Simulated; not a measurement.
# Rb2H4Gd, RPBE: a self-consistent calculation at fixed positions

Program: an electronic-structure code (development build), plane waves with its own PAW datasets. The cell is a known structure type with other elements put in, at an estimated volume. It was generated, and needn't be a real material.

## Input

Lengths are in Å, energies in eV and positions fractional. Keys for the starting density, mixing and convergence are left out.

```yaml
crystal:
  lattice:
    - [0.0, 4.47459324, 0.0]
    - [4.47459324, 0.0, 0.0]
    - [2.23729613, 2.23729613, -7.37677095]
  atoms:
    - { symbol: Rb, position: [0.3496, 0.3496, 0.3008] }
    - { symbol: Rb, position: [0.6504, 0.6504, 0.6992] }
    - { symbol: H, position: [0.1548, 0.1548, 0.6904] }
    - { symbol: H, position: [0.8452, 0.8452, 0.3096] }
    - { symbol: Gd, position: [0.0, 0.0, 0.0] }
    - { symbol: H, position: [0.5, 0.0, 0.0] }
    - { symbol: H, position: [0.0, 0.5, 0.0] }
kpoints:
  mp_grid: { grid: [4, 4, 3], shift: [0.5, 0.5, 0.0] }
magnetization:
  spin_polarized: false
scf:
  occupations: { method: fermi_dirac, width: 0.0836 }
  lower_state_search: "off"
hamiltonian:
  pseudopotentials: { kind: paw }
  xc: rpbe
basis:
  ecutwfc: 420
```

## Result

- Free energy: -15949.6726 eV per cell, -2278.5247 eV per atom (its zero depends on the PAW datasets)
- Energy extrapolated to zero smearing: -15949.3630 eV per cell
- Valence electrons: 40
- k-points at the start of the run: 16
- Spin: not polarised

Electrons near each atom are the smooth valence density's integral over a sphere (radii in Å: Rb 1.40, H 0.66, Gd 1.40). The spheres may overlap, only waves up to 11 Å⁻¹ are summed, and the values aren't ionic charges.

| Atom | Electrons |
|---|---|
| Rb 1 | 7.47 |
| Rb 2 | 7.47 |
| H 3 | 0.64 |
| H 4 | 0.64 |
| Gd 5 | 15.87 |
| H 6 | 0.68 |
| H 7 | 0.68 |

Long-wave Fourier components of the smooth valence density, as its integral over the cell times exp(-iG·r), in electrons:

| h k l | d, Å | Re | Im |
|---|---|---|---|
| 0 0 1 | 7.377 | 12.6 | 0.00 |
| 0 1 0 | 4.282 | 7.61 | 0.00 |
| 0 1 1 | 4.282 | 7.61 | 0.00 |
| 1 0 0 | 4.282 | 7.61 | 0.00 |
| 1 0 1 | 4.282 | 7.61 | 0.00 |
| 0 0 2 | 3.688 | 4.37 | 0.00 |
| 0 1 2 | 3.310 | 18.6 | 0.00 |
| 1 0 2 | 3.310 | 18.6 | 0.00 |
| 0 1 -1 | 3.310 | 18.6 | 0.00 |
| 1 0 -1 | 3.310 | 18.6 | 0.00 |
| 1 1 1 | 3.164 | 20.0 | 0.00 |
| 1 -1 0 | 3.164 | 20.0 | 0.00 |
| 1 1 0 | 2.908 | 5.56 | 0.00 |
| 1 1 2 | 2.908 | 5.56 | 0.00 |

A later search on this cell and these settings reached a state 1.0 meV per atom lower, so the state above isn't the ground state.
